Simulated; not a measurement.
# Se, BLYP: a self-consistent calculation at fixed positions

Program: an electronic-structure code (development build), plane waves with its own PAW datasets. The system is an isolated atom, molecule or cluster in a periodic box.

## Input

Lengths are in Å, energies in eV and positions fractional. Keys for the starting density, mixing and convergence are left out.

```yaml
crystal:
  lattice:
    - [10.846925, 0.0, 0.0]
    - [0.0, 10.382958, 0.0]
    - [0.0, 0.0, 10.759177]
  atoms:
    - { symbol: Se, position: [0.717229, 0.183472, 0.193623] }
kpoints:
  mp_grid: { grid: [1, 1, 1], shift: [0.0, 0.0, 0.0] }
magnetization:
  spin_polarized: false
scf:
  occupations: { method: cold, width: 0.0133 }
  lower_state_search: "off"
hamiltonian:
  pseudopotentials: { kind: paw }
  xc: blyp
basis:
  ecutwfc: 420
```

## Result

- Free energy: -5477.1828 eV per cell, -5477.1828 eV per atom (its zero depends on the PAW datasets)
- Energy extrapolated to zero smearing: -5477.1795 eV per cell
- Valence electrons: 16
- k-points at the start of the run: 1
- Spin: not polarised

Electrons near each atom are the smooth valence density's integral over a sphere (radii in Å: Se 1.40). The spheres may overlap, only waves up to 11 Å⁻¹ are summed, and the values aren't ionic charges.

| Atom | Electrons |
|---|---|
| Se 1 | 14.44 |

Long-wave Fourier components of the smooth valence density, as its integral over the cell times exp(-iG·r), in electrons:

| h k l | d, Å | Re | Im |
|---|---|---|---|
| 1 0 0 | 10.847 | -3.15 | 15.1 |
| 0 0 1 | 10.759 | 5.34 | -14.4 |
| 0 1 0 | 10.383 | 6.23 | -14.0 |
| 1 0 1 | 7.639 | 12.6 | 7.89 |
| 1 0 -1 | 7.639 | -14.7 | 2.20 |
| 1 1 0 | 7.500 | 12.0 | 8.65 |
| 1 -1 0 | 7.500 | -14.5 | 3.12 |
| 0 1 1 | 7.471 | -10.6 | -10.3 |
| 0 1 -1 | 7.471 | 14.8 | 0.94 |
| 1 1 1 | 6.153 | 11.9 | -7.99 |
| 1 1 -1 | 6.153 | -3.81 | 13.8 |
| 1 -1 1 | 6.153 | -2.02 | 14.2 |
| 1 -1 -1 | 6.153 | -7.67 | -12.1 |
| 2 0 0 | 5.423 | -12.7 | -5.56 |

This state isn't known to be the ground state.
